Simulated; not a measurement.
# AlAsO4Pb2Au2Ni2, r2SCAN: a self-consistent calculation at fixed positions

Program: an electronic-structure code (development build), plane waves with its own PAW datasets. The cell is a stack of two films. It was generated, and needn't be a real material.

## Input

Lengths are in Å, energies in eV and positions fractional. Keys for the starting density, mixing and convergence are left out.

```yaml
crystal:
  lattice:
    - [4.444235, 0.025822, 0.002464]
    - [-2.150074, 3.846035, -0.012926]
    - [0.005934, -0.032365, 10.703689]
  atoms:
    - { symbol: Al, position: [0.390686, 0.904891, 0.193754] }
    - { symbol: As, position: [0.089728, 0.330743, 0.269995] }
    - { symbol: O, position: [0.657364, 0.191699, 0.330332] }
    - { symbol: O, position: [0.66484, 0.159108, 0.060878] }
    - { symbol: O, position: [0.279535, 0.443657, 0.136535] }
    - { symbol: O, position: [0.995168, 0.83379, 0.242718] }
    - { symbol: Pb, position: [0.898706, 0.34141, 0.467973] }
    - { symbol: Pb, position: [0.507686, 0.624689, 0.767747] }
    - { symbol: Au, position: [0.48726, 0.6163, 0.531403] }
    - { symbol: Au, position: [0.167483, 0.941707, 0.844631] }
    - { symbol: Ni, position: [0.230123, 0.986592, 0.606012] }
    - { symbol: Ni, position: [0.864238, 0.352301, 0.901596] }
kpoints:
  mp_grid: { grid: [5, 5, 2], shift: [0.5, 0.5, 0.0] }
magnetization:
  spin_polarized: false
scf:
  occupations: { method: cold, width: 0.2029 }
  lower_state_search: "off"
hamiltonian:
  pseudopotentials: { kind: paw }
  xc: r2scan
basis:
  ecutwfc: 500
```

## Result

- Free energy: -69527.2025 eV per cell, -5793.9335 eV per atom (its zero depends on the PAW datasets)
- Energy extrapolated to zero smearing: -69527.2096 eV per cell
- Valence electrons: 144
- k-points at the start of the run: 26
- Spin: not polarised

Electrons near each atom are the smooth valence density's integral over a sphere (radii in Å: Al 1.40, As 1.40, O 0.95, Pb 1.40, Au 1.40, Ni 1.38). The spheres may overlap, only waves up to 11 Å⁻¹ are summed, and the values aren't ionic charges.

| Atom | Electrons |
|---|---|
| Al 1 | 3.65 |
| As 2 | 15.79 |
| O 3 | 6.06 |
| O 4 | 5.63 |
| O 5 | 5.86 |
| O 6 | 5.74 |
| Pb 7 | 13.08 |
| Pb 8 | 12.24 |
| Au 9 | 18.32 |
| Au 10 | 18.07 |
| Ni 11 | 17.55 |
| Ni 12 | 17.63 |

Long-wave Fourier components of the smooth valence density, as its integral over the cell times exp(-iG·r), in electrons:

| h k l | d, Å | Re | Im |
|---|---|---|---|
| 0 0 1 | 10.704 | -12.7 | 15.8 |
| 0 0 2 | 5.352 | -1.25 | 11.9 |
| 1 0 0 | 3.892 | 10.5 | -14.0 |
| 0 1 0 | 3.858 | -5.38 | -13.2 |
| 1 -1 0 | 3.810 | -9.31 | 2.07 |
| 1 0 -1 | 3.660 | 4.09 | 19.7 |
| 1 0 1 | 3.655 | 21.1 | -0.71 |
| 0 1 -1 | 3.637 | 20.9 | -20.3 |
| 0 1 1 | 3.623 | -17.2 | 0.48 |
| 1 -1 1 | 3.594 | 8.82 | 0.01 |
| 1 -1 -1 | 3.585 | -33.5 | -10.1 |
| 0 0 3 | 3.568 | -26.8 | 32.8 |
| 1 0 -2 | 3.151 | 9.85 | -6.38 |
| 1 0 2 | 3.145 | -29.0 | 34.4 |

This state isn't known to be the ground state.
